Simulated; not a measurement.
# Np2As2, PBE +U: a self-consistent calculation at fixed positions

Program: an electronic-structure code (development build), plane waves with its own PAW datasets. The cell is a known structure type with other elements put in, at an estimated volume. It was generated, and needn't be a real material.

## Input

Lengths are in Å, energies in eV and positions fractional. Keys for the starting density, mixing and convergence are left out.

```yaml
crystal:
  lattice:
    - [5.93011966, 2.96505983, 2.96505983]
    - [2.96505983, 5.93011966, 2.96505983]
    - [2.96505983, 2.96505983, 5.93011966]
  atoms:
    - { symbol: Np, position: [0.0, 0.0, 0.0], spin: 4.0 }
    - { symbol: Np, position: [0.5, 0.5, 0.5], spin: 4.0 }
    - { symbol: As, position: [0.25, 0.25, 0.25] }
    - { symbol: As, position: [0.75, 0.75, 0.75] }
kpoints:
  mp_grid: { grid: [5, 5, 5], shift: [0.0, 0.0, 0.0] }
magnetization:
  spin_polarized: true
scf:
  occupations: { method: fermi_dirac }
hamiltonian:
  pseudopotentials: { kind: paw }
  xc: pbe
  hubbard:
    projectors: all-electron-ortho-atomic
    sites: [{ species: Np, l: f, u_eff: 2.6 }]
basis:
  ecutwfc: 420
```

## Result

- Free energy: -38843.2506 eV per cell, -9710.8126 eV per atom (its zero depends on the PAW datasets)
- Energy extrapolated to zero smearing: -38843.2412 eV per cell
- Valence electrons: 60
- k-points at the start of the run: 63 (the crystal's symmetry wasn't imposed)
- Spin: collinear
- Total spin moment of the cell: about 7.8 μB

Electrons near each atom are the smooth valence density's integral over a sphere (radii in Å: Np 1.40, As 1.40). The spheres may overlap, only waves up to 11 Å⁻¹ are summed, and the values aren't ionic charges. The spin moments are the program's own, from other spheres that don't overlap.

| Atom | Electrons | Spin moment, μB |
|---|---|---|
| Np 1 | 12.02 | 3.68 |
| Np 2 | 12.02 | 3.68 |
| As 3 | 14.30 | -0.12 |
| As 4 | 14.30 | -0.12 |

Long-wave Fourier components of the smooth valence density, as the integral over the cell of the density times exp(-iG·r), in electrons:

| h k l | d, Å | Re | Im |
|---|---|---|---|
| 0 1 1 | 3.424 | -6.49 | 0.00 |
| 1 0 1 | 3.424 | -6.49 | 0.00 |
| 1 1 0 | 3.424 | -6.49 | 0.00 |
| 2 2 2 | 3.424 | -6.52 | 0.00 |
| 1 1 2 | 2.965 | 32.9 | 0.00 |
| 1 2 1 | 2.965 | 32.9 | 0.00 |
| 2 1 1 | 2.965 | 32.9 | 0.00 |
| 0 1 -1 | 2.097 | 21.6 | 0.00 |
| 1 0 -1 | 2.097 | 21.6 | 0.00 |
| 1 -1 0 | 2.097 | 21.6 | 0.00 |
| 2 3 3 | 2.097 | 21.6 | 0.00 |
| 3 2 3 | 2.097 | 21.6 | 0.00 |
| 3 3 2 | 2.097 | 21.6 | 0.00 |
| 1 2 3 | 1.788 | -8.32 | 0.00 |

This state isn't known to be the ground state. An open f shell has many self-consistent states, and a run often ends in a higher one.
